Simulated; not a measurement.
# Pt2Mn2, PBE: a self-consistent calculation at fixed positions

Program: an electronic-structure code (development build), plane waves with its own PAW datasets. The cell is a known structure type with other elements put in, at an estimated volume. It was generated, and needn't be a real material.

## Input

Lengths are in Å, energies in eV and positions fractional. Keys for the starting density, mixing and convergence are left out.

```yaml
crystal:
  lattice:
    - [2.809429, 0.0, 0.0]
    - [0.0, 2.809429, 0.0]
    - [0.0, 0.0, 6.88624]
  atoms:
    - { symbol: Pt, position: [0.0, 0.0, 0.0] }
    - { symbol: Mn, position: [0.5, 0.5, 0.25], spin: 3.51, spin_axis: [0.92589, -0.36313, -0.10427] }
    - { symbol: Pt, position: [0.0, 0.0, 0.5] }
    - { symbol: Mn, position: [0.5, 0.5, 0.75], spin: 3.51, spin_axis: [-0.29675, 0.36714, 0.88156] }
kpoints:
  mp_grid: { grid: [6, 6, 3], shift: [0.5, 0.5, 0.0] }
magnetization:
  noncollinear: true
  spin_orbit: false
scf:
  occupations: { method: fermi_dirac }
hamiltonian:
  pseudopotentials: { kind: paw }
  xc: pbe
basis:
  ecutwfc: 420
```

## Result

The moments were held by a constraint that the input above leaves out: spin_locking {"lock_directions": true}.

- Free energy: -32844.7628 eV per cell, -8211.1907 eV per atom (its zero depends on the PAW datasets)
- Energy extrapolated to zero smearing: -32844.7188 eV per cell
- Valence electrons: 66
- k-points at the start of the run: 12
- Spin: spinor wavefunctions
- Total spin moment of the cell: about (2.5, 0.0, 3.1) μB

Electrons near each atom are the smooth valence density's integral over a sphere (radii in Å: Pt 1.40, Mn 1.40). The spheres may overlap, only waves up to 11 Å⁻¹ are summed, and the values aren't ionic charges. The spin moments are the program's own, under a smooth weight round each atom that overlaps its neighbours', so an atom can show some of a neighbour's spin and they needn't add up to the total.

| Atom | Electrons | Spin moment (x, y, z), μB |
|---|---|---|
| Pt 1 | 17.27 | 0.12, 0.00, 0.15 |
| Mn 2 | 14.69 | 3.12, -1.22, -0.35 |
| Pt 3 | 17.27 | 0.12, 0.00, 0.15 |
| Mn 4 | 14.69 | -1.00, 1.24, 2.97 |

Long-wave Fourier components of the smooth valence density, as its integral over the cell times exp(-iG·r), in electrons:

| h k l | d, Å | Re | Im |
|---|---|---|---|
| 0 0 2 | 3.443 | 1.91 | 0.00 |
| 0 1 0 | 2.809 | 0.44 | 0.00 |
| 1 0 0 | 2.809 | 0.44 | 0.00 |
| 0 1 2 | 2.177 | 30.8 | 0.00 |
| 0 1 -2 | 2.177 | 30.8 | 0.00 |
| 1 0 2 | 2.177 | 30.8 | 0.00 |
| 1 0 -2 | 2.177 | 30.8 | 0.00 |
| 1 1 0 | 1.987 | 27.5 | 0.00 |
| 1 -1 0 | 1.987 | 27.5 | 0.00 |
| 0 0 4 | 1.722 | 22.0 | 0.00 |
| 1 1 2 | 1.721 | -3.31 | 0.00 |
| 1 1 -2 | 1.721 | -3.31 | 0.00 |
| 1 -1 2 | 1.721 | -3.31 | 0.00 |
| 1 -1 -2 | 1.721 | -3.31 | 0.00 |
